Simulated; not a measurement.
# NNa3, HSE06: a self-consistent calculation at fixed positions

Program: an electronic-structure code (development build), plane waves with its own PAW datasets. The cell is strained, with displaced atoms. It was generated, and needn't be a real material.

## Input

Lengths are in Å, energies in eV and positions fractional. Keys for the starting density, mixing and convergence are left out.

```yaml
crystal:
  lattice:
    - [4.717904, -0.111175, -0.073094]
    - [-0.111175, 4.837711, 0.115856]
    - [-0.073094, 0.115856, 4.621368]
  atoms:
    - { symbol: "N", position: [0.021629, 0.987158, 0.038484] }
    - { symbol: Na, position: [0.48997, 0.978605, 0.007708] }
    - { symbol: Na, position: [0.000504, 0.505403, 0.003444] }
    - { symbol: Na, position: [0.012227, 0.05016, 0.524368] }
kpoints:
  mp_grid: { grid: [2, 2, 2], shift: [0, 0, 0] }
magnetization:
  spin_polarized: false
scf:
  occupations: { method: fermi_dirac }
hamiltonian:
  pseudopotentials: { kind: paw }
  xc: hse06
basis:
  ecutwfc: 420
```

## Result

The hybrid ran on the mesh above. Its free energy and density were then corrected to a 4×4×4 mesh, by adding the change that a PBE run showed between the two meshes.

- Free energy: -4841.9785 eV per cell, -1210.4946 eV per atom (its zero depends on the PAW datasets)
- Valence electrons: 32
- k-points at the start of the run: 8
- Spin: not polarised

Electrons near each atom are the smooth valence density's integral over a sphere (radii in Å: N 1.02, Na 1.40). The spheres may overlap, only waves up to 11 Å⁻¹ are summed, and the values aren't ionic charges.

| Atom | Electrons |
|---|---|
| N 1 | 4.55 |
| Na 2 | 8.41 |
| Na 3 | 8.35 |
| Na 4 | 8.41 |

Long-wave Fourier components of the smooth valence density, as its integral over the cell times exp(-iG·r), in electrons:

| h k l | d, Å | Re | Im |
|---|---|---|---|
| 0 1 0 | 4.830 | 12.1 | -0.70 |
| 1 0 0 | 4.713 | 12.4 | -1.74 |
| 0 0 1 | 4.616 | 12.3 | -0.52 |
| 1 -1 0 | 3.452 | -3.28 | 1.09 |
| 0 1 1 | 3.420 | -2.33 | 3.49 |
| 1 0 -1 | 3.348 | -3.00 | -0.77 |
| 1 1 0 | 3.299 | -3.46 | -3.94 |
| 0 1 -1 | 3.260 | -3.29 | 3.60 |
| 1 0 1 | 3.250 | -3.16 | -0.08 |
| 1 -1 -1 | 2.842 | -15.8 | -2.60 |
| 1 1 1 | 2.699 | -15.2 | 1.85 |
| 1 -1 1 | 2.693 | -16.3 | -1.17 |
| 1 1 -1 | 2.669 | -15.7 | 0.60 |
| 0 2 0 | 2.415 | 19.2 | -1.95 |

This state isn't known to be the ground state.
